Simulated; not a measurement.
# Tb2As4Cu2, PBE: a self-consistent calculation at fixed positions

Program: an electronic-structure code (development build), plane waves with its own PAW datasets. The cell is a slab in vacuum. It was generated, and needn't be a real material.

## Input

Lengths are in Å, energies in eV and positions fractional. Keys for the starting density, mixing and convergence are left out.

```yaml
crystal:
  lattice:
    - [4.083658, 0.0, 0.0]
    - [0.203539, 10.04869, 0.0]
    - [0.0, 0.0, 13.03611]
  atoms:
    - { symbol: Tb, position: [0.300461, 0.231456, 0.078666] }
    - { symbol: Tb, position: [0.698747, 0.77574, 0.219351] }
    - { symbol: As, position: [0.188178, 0.016409, 0.24874] }
    - { symbol: As, position: [0.752909, 0.011163, 0.076244] }
    - { symbol: As, position: [0.780471, 0.347776, 0.232787] }
    - { symbol: As, position: [0.21898, 0.673258, 0.080398] }
    - { symbol: Cu, position: [0.25641, 0.508335, 0.212662] }
    - { symbol: Cu, position: [0.750361, 0.472062, 0.062964] }
kpoints:
  mp_grid: { grid: [5, 2, 1], shift: [0.0, 0.0, 0.0] }
magnetization:
  spin_polarized: false
scf:
  occupations: { method: fermi_dirac }
  lower_state_search: "off"
hamiltonian:
  pseudopotentials: { kind: paw }
  xc: pbe
basis:
  ecutwfc: 420
```

## Result

- Free energy: -52552.2500 eV per cell, -6569.0313 eV per atom (its zero depends on the PAW datasets)
- Energy extrapolated to zero smearing: -52551.3891 eV per cell
- Valence electrons: 136
- k-points at the start of the run: 6
- Spin: not polarised

Electrons near each atom are the smooth valence density's integral over a sphere (radii in Å: Tb 1.40, As 1.40, Cu 1.40). The spheres may overlap, only waves up to 11 Å⁻¹ are summed, and the values aren't ionic charges.

| Atom | Electrons |
|---|---|
| Tb 1 | 16.82 |
| Tb 2 | 16.81 |
| As 3 | 13.72 |
| As 4 | 13.81 |
| As 5 | 13.89 |
| As 6 | 13.91 |
| Cu 7 | 18.39 |
| Cu 8 | 18.20 |

Long-wave Fourier components of the smooth valence density, as its integral over the cell times exp(-iG·r), in electrons:

| h k l | d, Å | Re | Im |
|---|---|---|---|
| 0 0 1 | 13.036 | 68.8 | -95.1 |
| 0 1 0 | 10.049 | -18.0 | -3.85 |
| 0 1 1 | 7.959 | -11.6 | 6.09 |
| 0 1 -1 | 7.959 | -13.3 | -17.2 |
| 0 0 2 | 6.518 | -21.5 | -67.0 |
| 0 1 2 | 5.468 | -1.49 | 4.83 |
| 0 1 -2 | 5.468 | 2.96 | -21.9 |
| 0 2 0 | 5.024 | 17.2 | 2.59 |
| 0 2 1 | 4.688 | 14.2 | -18.4 |
| 0 2 -1 | 4.688 | 0.29 | 5.32 |
| 0 0 3 | 4.345 | -13.4 | -5.73 |
| 1 0 0 | 4.083 | -0.16 | 0.87 |
| 0 1 3 | 3.988 | -2.37 | -5.03 |
| 0 1 -3 | 3.988 | 15.5 | -8.70 |

This state isn't known to be the ground state.
